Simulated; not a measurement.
# Pb3Sb2, PBE: a self-consistent calculation at fixed positions

Program: an electronic-structure code (development build), plane waves with its own PAW datasets. The cell is a known structure type with other elements put in, at an estimated volume. It was generated, and needn't be a real material.

## Input

Lengths are in Å, energies in eV and positions fractional. Keys for the starting density, mixing and convergence are left out.

```yaml
crystal:
  lattice:
    - [5.22232, 0.0, 0.0]
    - [-2.61116, 4.522664, 0.0]
    - [0.0, 0.0, 8.256326]
  atoms:
    - { symbol: Pb, position: [0.3333, 0.6667, 0.63] }
    - { symbol: Pb, position: [0.6667, 0.3333, 0.37] }
    - { symbol: Sb, position: [0.3333, 0.6667, 0.235] }
    - { symbol: Sb, position: [0.6667, 0.3333, 0.765] }
    - { symbol: Pb, position: [0.0, 0.0, 0.0] }
kpoints:
  mp_grid: { grid: [4, 4, 2], shift: [0.0, 0.0, 0.5] }
magnetization:
  spin_polarized: false
scf:
  occupations: { method: fermi_dirac, width: 0.0149 }
  lower_state_search: "off"
hamiltonian:
  pseudopotentials: { kind: paw }
  xc: pbe
basis:
  ecutwfc: 420
```

## Result

- Free energy: -48687.7283 eV per cell, -9737.5457 eV per atom (its zero depends on the PAW datasets)
- Energy extrapolated to zero smearing: -48687.7282 eV per cell
- Valence electrons: 72
- k-points at the start of the run: 10
- Spin: not polarised

Electrons near each atom are the smooth valence density's integral over a sphere (radii in Å: Pb 1.40, Sb 1.40). The spheres may overlap, only waves up to 11 Å⁻¹ are summed, and the values aren't ionic charges.

| Atom | Electrons |
|---|---|
| Pb 1 | 11.92 |
| Pb 2 | 11.92 |
| Sb 3 | 13.00 |
| Sb 4 | 13.00 |
| Pb 5 | 11.80 |

Long-wave Fourier components of the smooth valence density, as its integral over the cell times exp(-iG·r), in electrons:

| h k l | d, Å | Re | Im |
|---|---|---|---|
| 0 0 1 | 8.256 | -2.05 | 0.00 |
| 0 1 0 | 4.523 | -11.6 | 0.00 |
| 1 0 0 | 4.523 | -11.6 | 0.00 |
| 1 -1 0 | 4.523 | -11.7 | 0.00 |
| 0 0 2 | 4.128 | -13.3 | 0.00 |
| 0 1 1 | 3.966 | 21.6 | 0.00 |
| 0 1 -1 | 3.966 | 8.13 | 0.00 |
| 1 0 1 | 3.966 | 8.13 | 0.00 |
| 1 0 -1 | 3.966 | 21.6 | 0.00 |
| 1 -1 1 | 3.966 | 21.6 | 0.00 |
| 1 -1 -1 | 3.966 | 8.14 | 0.00 |
| 0 1 2 | 3.049 | 32.8 | 0.00 |
| 0 1 -2 | 3.049 | 0.80 | 0.00 |
| 1 0 2 | 3.049 | 0.80 | 0.00 |

This state isn't known to be the ground state.
